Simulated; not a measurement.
# Ba2Ti2O6, PBE +U: a self-consistent calculation at fixed positions

Program: an electronic-structure code (development build), plane waves with its own PAW datasets. The cell matches entry 1507756 of the Crystallography Open Database, at 0.980 times its volume per atom.

## Input

Lengths are in Å, energies in eV and positions fractional. Keys for the starting density, mixing and convergence are left out.

```yaml
crystal:
  lattice:
    - [3.97316693, 0.0, 0.0]
    - [0.0, 3.97316693, 0.0]
    - [0.0, 0.0, 7.98030529]
  atoms:
    - { symbol: Ba, position: [0.0, 0.0, 0.0] }
    - { symbol: Ba, position: [0.0, 0.0, 0.5] }
    - { symbol: Ti, position: [0.5, 0.5, 0.241] }
    - { symbol: Ti, position: [0.5, 0.5, 0.741] }
    - { symbol: O, position: [0.5, 0.5, 0.008] }
    - { symbol: O, position: [0.5, 0.5, 0.508] }
    - { symbol: O, position: [0.5, 0.0, 0.2575] }
    - { symbol: O, position: [0.5, 0.0, 0.7575] }
    - { symbol: O, position: [0.0, 0.5, 0.2575] }
    - { symbol: O, position: [0.0, 0.5, 0.7575] }
kpoints:
  mp_grid: { grid: [5, 5, 3], shift: [0.0, 0.0, 0.0] }
magnetization:
  spin_polarized: true
scf:
  occupations: { method: gaussian, width: 0.1178 }
hamiltonian:
  pseudopotentials: { kind: paw }
  xc: pbe
  hubbard:
    projectors: all-electron-ortho-atomic
    sites: [{ species: Ti, l: d, u_eff: 3.29 }]
basis:
  ecutwfc: 420
```

## Result

- Free energy: -20313.2926 eV per cell, -2031.3293 eV per atom (its zero depends on the PAW datasets)
- Energy extrapolated to zero smearing: -20313.2926 eV per cell
- Valence electrons: 80
- k-points at the start of the run: 12
- Spin: collinear, with every site's spin moment under 0.01 μB

Electrons near each atom are the smooth valence density's integral over a sphere (radii in Å: Ba 1.40, Ti 1.40, O 0.95). The spheres may overlap, only waves up to 11 Å⁻¹ are summed, and the values aren't ionic charges.

| Atom | Electrons |
|---|---|
| Ba 1 | 7.47 |
| Ba 2 | 7.47 |
| Ti 3 | 11.79 |
| Ti 4 | 11.79 |
| O 5 | 5.75 |
| O 6 | 5.75 |
| O 7 | 5.74 |
| O 8 | 5.74 |
| O 9 | 5.74 |
| O 10 | 5.74 |

Long-wave Fourier components of the smooth valence density, as its integral over the cell times exp(-iG·r), in electrons:

| h k l | d, Å | Re | Im |
|---|---|---|---|
| 0 0 2 | 3.990 | -16.8 | -1.06 |
| 0 1 0 | 3.973 | -16.9 | 0.00 |
| 1 0 0 | 3.973 | -16.9 | 0.00 |
| 0 1 2 | 2.815 | 10.8 | 2.45 |
| 0 1 -2 | 2.815 | 10.8 | -2.45 |
| 1 0 2 | 2.815 | 10.8 | 2.45 |
| 1 0 -2 | 2.815 | 10.8 | -2.45 |
| 1 1 0 | 2.809 | 10.8 | 0.00 |
| 1 -1 0 | 2.809 | 10.8 | 0.00 |
| 1 1 2 | 2.297 | 14.0 | -3.41 |
| 1 1 -2 | 2.297 | 14.0 | 3.41 |
| 1 -1 2 | 2.297 | 14.0 | -3.41 |
| 1 -1 -2 | 2.297 | 14.0 | 3.41 |
| 0 0 4 | 1.995 | 28.9 | -1.43 |

This state isn't known to be the ground state.
